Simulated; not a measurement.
# Pb2Pd4Cd4, r2SCAN0: a self-consistent calculation at fixed positions

Program: an electronic-structure code (development build), plane waves with its own PAW datasets. The cell is a known structure type with other elements put in, then strained and with its atoms displaced. It was generated, and needn't be a real material.

## Input

Lengths are in Å, energies in eV and positions fractional. Keys for the starting density, mixing and convergence are left out.

```yaml
crystal:
  lattice:
    - [7.75086, 0.093426, 0.129226]
    - [0.093426, 7.415143, -0.008692]
    - [0.062931, -0.004233, 3.687278]
  atoms:
    - { symbol: Pb, position: [0.980319, 0.027654, 0.962932] }
    - { symbol: Pb, position: [0.504445, 0.485756, 0.027036] }
    - { symbol: Pd, position: [0.379984, 0.888809, 0.005397] }
    - { symbol: Pd, position: [0.127304, 0.369607, 0.982133] }
    - { symbol: Pd, position: [0.620038, 0.130174, 0.973662] }
    - { symbol: Pd, position: [0.901918, 0.624839, 0.027762] }
    - { symbol: Cd, position: [0.177112, 0.675119, 0.519702] }
    - { symbol: Cd, position: [0.33454, 0.168917, 0.528498] }
    - { symbol: Cd, position: [0.816686, 0.356541, 0.495391] }
    - { symbol: Cd, position: [0.677038, 0.810739, 0.511489] }
kpoints:
  mp_grid: { grid: [1, 1, 3], shift: [0, 0, 0] }
magnetization:
  spin_polarized: false
scf:
  occupations: { method: fermi_dirac }
hamiltonian:
  pseudopotentials: { kind: paw }
  xc: r2scan0
basis:
  ecutwfc: 500
```

## Result

The hybrid ran on the mesh above. Its free energy and density were then corrected to a 3×3×5 mesh, by adding the change that an r2SCAN run showed between the two meshes.

- Free energy: -84849.0030 eV per cell, -8484.9003 eV per atom (its zero depends on the PAW datasets)
- Valence electrons: 180
- k-points at the start of the run: 2
- Spin: not polarised

Electrons near each atom are the smooth valence density's integral over a sphere (radii in Å: Pb 1.40, Pd 1.40, Cd 1.40). The spheres may overlap, only waves up to 11 Å⁻¹ are summed, and the values aren't ionic charges.

| Atom | Electrons |
|---|---|
| Pb 1 | 11.97 |
| Pb 2 | 11.99 |
| Pd 3 | 17.30 |
| Pd 4 | 17.36 |
| Pd 5 | 17.36 |
| Pd 6 | 17.38 |
| Cd 7 | 18.68 |
| Cd 8 | 18.74 |
| Cd 9 | 18.72 |
| Cd 10 | 18.66 |

Long-wave Fourier components of the smooth valence density, as its integral over the cell times exp(-iG·r), in electrons:

| h k l | d, Å | Re | Im |
|---|---|---|---|
| 1 0 0 | 7.746 | -1.04 | 0.49 |
| 0 1 0 | 7.413 | -3.11 | -2.08 |
| 1 1 0 | 5.423 | -26.9 | 0.10 |
| 1 -1 0 | 5.291 | -25.2 | -5.84 |
| 2 0 0 | 3.873 | -12.6 | 1.45 |
| 0 2 0 | 3.707 | -13.5 | -1.59 |
| 0 0 1 | 3.686 | 10.8 | 6.73 |
| 2 1 0 | 3.468 | 6.65 | 2.97 |
| 2 -1 0 | 3.398 | -3.93 | 5.36 |
| 1 2 0 | 3.376 | -7.43 | -1.83 |
| 1 0 1 | 3.373 | 5.49 | -1.56 |
| 1 -2 0 | 3.312 | 10.1 | 4.79 |
| 0 1 -1 | 3.304 | -0.22 | -11.9 |
| 0 1 1 | 3.296 | 7.71 | 0.19 |

This state isn't known to be the ground state.
